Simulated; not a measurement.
# K2NaAlF6, PBE: a self-consistent calculation at fixed positions

Program: an electronic-structure code (development build), plane waves with its own PAW datasets. The cell matches entry 9009341 of the Crystallography Open Database, at 1.006 times its volume per atom.

## Input

Lengths are in Å, energies in eV and positions fractional. Keys for the starting density, mixing and convergence are left out.

```yaml
crystal:
  lattice:
    - [0.0, 4.066023, 4.066023]
    - [4.066023, 0.0, 4.066023]
    - [4.066023, 4.066023, 0.0]
  atoms:
    - { symbol: K, position: [0.25, 0.25, 0.25] }
    - { symbol: K, position: [0.75, 0.75, 0.75] }
    - { symbol: Na, position: [0.5, 0.5, 0.5] }
    - { symbol: Al, position: [0.0, 0.0, 0.0] }
    - { symbol: F, position: [0.7775, 0.2225, 0.2225] }
    - { symbol: F, position: [0.2225, 0.7775, 0.2225] }
    - { symbol: F, position: [0.2225, 0.7775, 0.7775] }
    - { symbol: F, position: [0.7775, 0.2225, 0.7775] }
    - { symbol: F, position: [0.2225, 0.2225, 0.7775] }
    - { symbol: F, position: [0.7775, 0.7775, 0.2225] }
kpoints:
  mp_grid: { grid: [4, 4, 4], shift: [0.0, 0.0, 0.0] }
magnetization:
  spin_polarized: false
scf:
  occupations: { method: fermi_dirac }
  lower_state_search: "off"
hamiltonian:
  pseudopotentials: { kind: paw }
  xc: pbe
basis:
  ecutwfc: 420
```

## Result

- Free energy: -9964.7696 eV per cell, -996.4770 eV per atom (its zero depends on the PAW datasets)
- Energy extrapolated to zero smearing: -9964.7696 eV per cell
- Valence electrons: 72
- k-points at the start of the run: 8
- Spin: not polarised

Electrons near each atom are the smooth valence density's integral over a sphere (radii in Å: K 1.40, Na 1.40, Al 1.40, F 0.96). The spheres may overlap, only waves up to 11 Å⁻¹ are summed, and the values aren't ionic charges.

| Atom | Electrons |
|---|---|
| K 1 | 7.83 |
| K 2 | 7.83 |
| Na 3 | 8.50 |
| Al 4 | 4.74 |
| F 5 | 6.77 |
| F 6 | 6.77 |
| F 7 | 6.77 |
| F 8 | 6.77 |
| F 9 | 6.77 |
| F 10 | 6.77 |

Long-wave Fourier components of the smooth valence density, as its integral over the cell times exp(-iG·r), in electrons:

| h k l | d, Å | Re | Im |
|---|---|---|---|
| 0 0 1 | 4.695 | 0.29 | 0.00 |
| 0 1 0 | 4.695 | 0.29 | 0.00 |
| 1 0 0 | 4.695 | 0.29 | 0.00 |
| 1 1 1 | 4.695 | 0.29 | 0.00 |
| 0 1 1 | 4.066 | 9.01 | 0.00 |
| 1 0 1 | 4.066 | 9.01 | 0.00 |
| 1 1 0 | 4.066 | 9.01 | 0.00 |
| 0 1 -1 | 2.875 | 7.06 | 0.00 |
| 1 0 -1 | 2.875 | 7.06 | 0.00 |
| 1 1 2 | 2.875 | 7.06 | 0.00 |
| 1 2 1 | 2.875 | 7.06 | 0.00 |
| 1 -1 0 | 2.875 | 7.06 | 0.00 |
| 2 1 1 | 2.875 | 7.06 | 0.00 |
| 0 1 2 | 2.452 | -7.45 | 0.00 |

This state isn't known to be the ground state.
